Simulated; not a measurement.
# Be4Te4, r2SCAN: a self-consistent calculation at fixed positions

Program: an electronic-structure code (development build), plane waves with its own PAW datasets. The cell is strained, with displaced atoms. It was generated, and needn't be a real material.

## Input

Lengths are in Å, energies in eV and positions fractional. Keys for the starting density, mixing and convergence are left out.

```yaml
crystal:
  lattice:
    - [-2.765018, 2.737937, 5.453403]
    - [2.793933, -2.772005, 5.484894]
    - [2.787006, 2.762502, -0.001288]
  atoms:
    - { symbol: Be, position: [0.993139, 0.992823, 0.022148] }
    - { symbol: Be, position: [0.997136, 0.501407, 0.518503] }
    - { symbol: Be, position: [0.508403, 0.976737, 0.512738] }
    - { symbol: Be, position: [0.490023, 0.494688, 0.991727] }
    - { symbol: Te, position: [0.133729, 0.123424, 0.497621] }
    - { symbol: Te, position: [0.115221, 0.623159, 0.983347] }
    - { symbol: Te, position: [0.620868, 0.129141, 0.013089] }
    - { symbol: Te, position: [0.639631, 0.619906, 0.522403] }
kpoints:
  mp_grid: { grid: [3, 3, 5], shift: [0.0, 0.5, 0.0] }
magnetization:
  spin_polarized: false
scf:
  occupations: { method: fermi_dirac, width: 0.1124 }
  lower_state_search: "off"
hamiltonian:
  pseudopotentials: { kind: paw }
  xc: r2scan
basis:
  ecutwfc: 500
```

## Result

- Free energy: -28355.7480 eV per cell, -3544.4685 eV per atom (its zero depends on the PAW datasets)
- Energy extrapolated to zero smearing: -28355.7480 eV per cell
- Valence electrons: 72
- k-points at the start of the run: 23
- Spin: not polarised

Electrons near each atom are the smooth valence density's integral over a sphere (radii in Å: Be 1.31, Te 1.40). The spheres may overlap, only waves up to 11 Å⁻¹ are summed, and the values aren't ionic charges.

| Atom | Electrons |
|---|---|
| Be 1 | 2.00 |
| Be 2 | 2.21 |
| Be 3 | 2.07 |
| Be 4 | 2.00 |
| Te 5 | 14.34 |
| Te 6 | 14.40 |
| Te 7 | 14.37 |
| Te 8 | 14.40 |

Long-wave Fourier components of the smooth valence density, as its integral over the cell times exp(-iG·r), in electrons:

| h k l | d, Å | Re | Im |
|---|---|---|---|
| 0 1 0 | 6.389 | -0.57 | -0.37 |
| 1 0 0 | 6.341 | 0.74 | 0.77 |
| 1 1 0 | 5.469 | -2.38 | 0.09 |
| 0 0 1 | 3.924 | -0.01 | 1.80 |
| 1 -1 0 | 3.913 | -0.09 | -3.13 |
| 0 1 1 | 3.354 | -2.65 | -2.83 |
| 1 0 -1 | 3.348 | -0.20 | -0.24 |
| 0 1 -1 | 3.334 | 2.31 | 2.50 |
| 1 0 1 | 3.325 | -0.06 | 0.34 |
| 1 2 0 | 3.315 | 0.82 | -0.88 |
| 2 1 0 | 3.295 | -0.51 | 0.29 |
| 0 2 0 | 3.195 | 3.17 | -39.5 |
| 1 1 -1 | 3.189 | 1.89 | 40.0 |
| 1 1 1 | 3.187 | 3.95 | 39.3 |

This state isn't known to be the ground state.
